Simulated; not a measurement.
# Si6Sc3, PBE: a self-consistent calculation at fixed positions

Program: an electronic-structure code (development build), plane waves with its own PAW datasets. The cell is a known structure type with other elements put in, then strained and with its atoms displaced. It was generated, and needn't be a real material.

## Input

Lengths are in Å, energies in eV and positions fractional. Keys for the starting density, mixing and convergence are left out.

```yaml
crystal:
  lattice:
    - [4.842266, -0.013564, -0.051268]
    - [-2.43288, 4.238297, 0.054096]
    - [-0.070377, 0.045114, 6.572377]
  atoms:
    - { symbol: Si, position: [0.085117, 0.270952, 0.496061] }
    - { symbol: Si, position: [0.765379, 0.145085, 0.805446] }
    - { symbol: Si, position: [0.630435, 0.751685, 0.17314] }
    - { symbol: Si, position: [0.840035, 0.661104, 0.51497] }
    - { symbol: Si, position: [0.144563, 0.773942, 0.829588] }
    - { symbol: Si, position: [0.231114, 0.103202, 0.174155] }
    - { symbol: Sc, position: [0.496969, 0.992813, 0.461205] }
    - { symbol: Sc, position: [0.595988, 0.572351, 0.821186] }
    - { symbol: Sc, position: [0.985817, 0.430931, 0.130208] }
kpoints:
  mp_grid: { grid: [4, 4, 3], shift: [0.0, 0.5, 0.0] }
magnetization:
  spin_polarized: false
scf:
  occupations: { method: gaussian, width: 0.038 }
  lower_state_search: "off"
hamiltonian:
  pseudopotentials: { kind: paw }
  xc: pbe
basis:
  ecutwfc: 420
```

## Result

- Free energy: -10221.0522 eV per cell, -1135.6725 eV per atom (its zero depends on the PAW datasets)
- Energy extrapolated to zero smearing: -10221.0501 eV per cell
- Valence electrons: 57
- k-points at the start of the run: 24
- Spin: not polarised

Electrons near each atom are the smooth valence density's integral over a sphere (radii in Å: Si 1.40, Sc 1.40). The spheres may overlap, only waves up to 11 Å⁻¹ are summed, and the values aren't ionic charges.

| Atom | Electrons |
|---|---|
| Si 1 | 3.55 |
| Si 2 | 3.68 |
| Si 3 | 3.56 |
| Si 4 | 3.68 |
| Si 5 | 3.67 |
| Si 6 | 3.55 |
| Sc 7 | 10.13 |
| Sc 8 | 10.31 |
| Sc 9 | 10.14 |

Long-wave Fourier components of the smooth valence density, as its integral over the cell times exp(-iG·r), in electrons:

| h k l | d, Å | Re | Im |
|---|---|---|---|
| 0 0 1 | 6.571 | 0.64 | -0.31 |
| 0 1 0 | 4.231 | -4.64 | 1.52 |
| 1 -1 0 | 4.212 | -5.99 | 1.70 |
| 1 0 0 | 4.193 | -3.43 | 5.84 |
| 1 -1 -1 | 3.587 | 1.28 | -8.42 |
| 0 1 1 | 3.579 | -17.4 | -3.13 |
| 1 0 -1 | 3.553 | 11.7 | 8.68 |
| 0 1 -1 | 3.536 | -7.50 | 2.87 |
| 1 0 1 | 3.516 | 3.02 | -5.51 |
| 1 -1 1 | 3.506 | 7.27 | 10.0 |
| 0 0 2 | 3.285 | 0.65 | 1.33 |
| 1 -1 -2 | 2.623 | -9.92 | -4.89 |
| 0 1 2 | 2.612 | 3.03 | 2.38 |
| 1 0 -2 | 2.601 | 0.36 | 9.08 |

This state isn't known to be the ground state.
